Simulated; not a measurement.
# Br4, PBE: a self-consistent calculation at fixed positions

Program: an electronic-structure code (development build), plane waves with its own PAW datasets. The system is an isolated atom, molecule or cluster in a periodic box.

## Input

Lengths are in Å, energies in eV and positions fractional. Keys for the starting density, mixing and convergence are left out.

```yaml
crystal:
  lattice:
    - [12.812318, 0.0, 0.0]
    - [0.0, 13.570645, 0.0]
    - [0.0, 0.0, 12.143712]
  atoms:
    - { symbol: Br, position: [0.567228508, 0.517018995, 0.551329426] }
    - { symbol: Br, position: [0.604214643, 0.373668903, 0.478791911] }
    - { symbol: Br, position: [0.395785357, 0.515126787, 0.582423568] }
    - { symbol: Br, position: [0.59239512, 0.626331097, 0.417576432] }
kpoints:
  mp_grid: { grid: [1, 1, 1], shift: [0.0, 0.0, 0.0] }
magnetization:
  spin_polarized: false
scf:
  occupations: { method: methfessel_paxton, width: 0.0143 }
  lower_state_search: "off"
hamiltonian:
  pseudopotentials: { kind: paw }
  xc: pbe
basis:
  ecutwfc: 420
```

## Result

- Free energy: -11128.4109 eV per cell, -2782.1027 eV per atom (its zero depends on the PAW datasets)
- Energy extrapolated to zero smearing: -11128.4109 eV per cell
- Valence electrons: 28
- k-points at the start of the run: 1
- Spin: not polarised

Electrons near each atom are the smooth valence density's integral over a sphere (radii in Å: Br 1.40). The spheres may overlap, only waves up to 11 Å⁻¹ are summed, and the values aren't ionic charges.

| Atom | Electrons |
|---|---|
| Br 1 | 6.49 |
| Br 2 | 6.17 |
| Br 3 | 6.14 |
| Br 4 | 6.15 |

Long-wave Fourier components of the smooth valence density, as its integral over the cell times exp(-iG·r), in electrons:

| h k l | d, Å | Re | Im |
|---|---|---|---|
| 0 1 0 | 13.571 | -22.6 | 1.35 |
| 1 0 0 | 12.812 | -22.1 | 6.29 |
| 0 0 1 | 12.144 | -24.3 | 1.15 |
| 1 1 0 | 9.316 | 18.3 | -5.08 |
| 1 -1 0 | 9.316 | 17.6 | -2.50 |
| 0 1 1 | 9.050 | 20.7 | -2.85 |
| 0 1 -1 | 9.050 | 18.4 | 1.62 |
| 1 0 1 | 8.814 | 22.6 | -6.82 |
| 1 0 -1 | 8.814 | 15.8 | -4.89 |
| 1 1 1 | 7.392 | -19.7 | 7.07 |
| 1 1 -1 | 7.392 | -12.6 | 1.57 |
| 1 -1 1 | 7.392 | -16.6 | 3.80 |
| 1 -1 -1 | 7.392 | -13.3 | 2.06 |
| 0 2 0 | 6.785 | 11.1 | -2.29 |

This state isn't known to be the ground state.
